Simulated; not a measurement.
# Cr8As8, PBE: a self-consistent calculation at fixed positions

Program: an electronic-structure code (development build), plane waves with its own PAW datasets. The cell is strained, with displaced atoms. It was generated, and needn't be a real material.

## Input

Lengths are in Å, energies in eV and positions fractional. Keys for the starting density, mixing and convergence are left out.

```yaml
crystal:
  lattice:
    - [6.387314, 0.058304, -0.054544]
    - [0.023238, 5.730031, 3.534351]
    - [-0.084357, -5.73251, 3.538434]
  atoms:
    - { symbol: Cr, position: [0.178808, 0.144943, 0.121558] }
    - { symbol: Cr, position: [0.172846, 0.629064, 0.650783] }
    - { symbol: Cr, position: [0.810752, 0.370496, 0.361873] }
    - { symbol: Cr, position: [0.792979, 0.859251, 0.885629] }
    - { symbol: Cr, position: [0.704416, 0.646001, 0.132965] }
    - { symbol: Cr, position: [0.720077, 0.154363, 0.61874] }
    - { symbol: Cr, position: [0.338586, 0.856208, 0.362751] }
    - { symbol: Cr, position: [0.343672, 0.396141, 0.874632] }
    - { symbol: As, position: [0.573168, 0.239825, 0.019641] }
    - { symbol: As, position: [0.553552, 0.759121, 0.517188] }
    - { symbol: As, position: [0.424376, 0.295043, 0.507306] }
    - { symbol: As, position: [0.414181, 0.784237, 0.993497] }
    - { symbol: As, position: [0.081659, 0.518407, 0.220869] }
    - { symbol: As, position: [0.037663, 0.026169, 0.716667] }
    - { symbol: As, position: [0.903084, 0.977582, 0.244071] }
    - { symbol: As, position: [0.910053, 0.4902, 0.777579] }
kpoints:
  mp_grid: { grid: [3, 3, 3], shift: [0.5, 0.5, 0.0] }
magnetization:
  spin_polarized: false
scf:
  occupations: { method: fermi_dirac }
  lower_state_search: "off"
hamiltonian:
  pseudopotentials: { kind: paw }
  xc: pbe
basis:
  ecutwfc: 420
```

## Result

- Free energy: -65868.7062 eV per cell, -4116.7941 eV per atom (its zero depends on the PAW datasets)
- Energy extrapolated to zero smearing: -65868.3196 eV per cell
- Valence electrons: 232
- k-points at the start of the run: 14
- Spin: not polarised

Electrons near each atom are the smooth valence density's integral over a sphere (radii in Å: Cr 1.40, As 1.40). The spheres may overlap, only waves up to 11 Å⁻¹ are summed, and the values aren't ionic charges.

| Atom | Electrons |
|---|---|
| Cr 1 | 13.37 |
| Cr 2 | 13.43 |
| Cr 3 | 13.40 |
| Cr 4 | 13.62 |
| Cr 5 | 13.59 |
| Cr 6 | 13.66 |
| Cr 7 | 13.88 |
| Cr 8 | 13.62 |
| As 9 | 14.27 |
| As 10 | 14.60 |
| As 11 | 14.28 |
| As 12 | 14.39 |
| As 13 | 14.26 |
| As 14 | 14.16 |
| As 15 | 14.45 |
| As 16 | 14.47 |

Long-wave Fourier components of the smooth valence density, as the integral over the cell of the density times exp(-iG·r), in electrons:

| h k l | d, Å | Re | Im |
|---|---|---|---|
| 1 0 0 | 6.386 | -1.26 | 7.16 |
| 0 0 1 | 6.020 | 5.39 | -0.53 |
| 0 1 0 | 6.017 | -3.79 | 2.26 |
| 0 1 -1 | 5.731 | -3.57 | 6.70 |
| 1 0 -1 | 4.434 | 1.47 | -1.00 |
| 1 -1 0 | 4.390 | -1.93 | 8.74 |
| 1 1 0 | 4.369 | 3.23 | 3.05 |
| 1 0 1 | 4.328 | 1.43 | 1.39 |
| 1 1 -1 | 4.305 | 11.6 | -3.33 |
| 1 -1 1 | 4.226 | 20.9 | -1.89 |
| 0 1 1 | 3.536 | 2.08 | -0.22 |
| 0 1 -2 | 3.362 | 10.7 | 3.09 |
| 0 2 -1 | 3.361 | -1.17 | -5.46 |
| 2 0 0 | 3.193 | -3.88 | 13.6 |

This state isn't known to be the ground state. Spin polarisation was switched off, and a magnetic state may lie much lower.
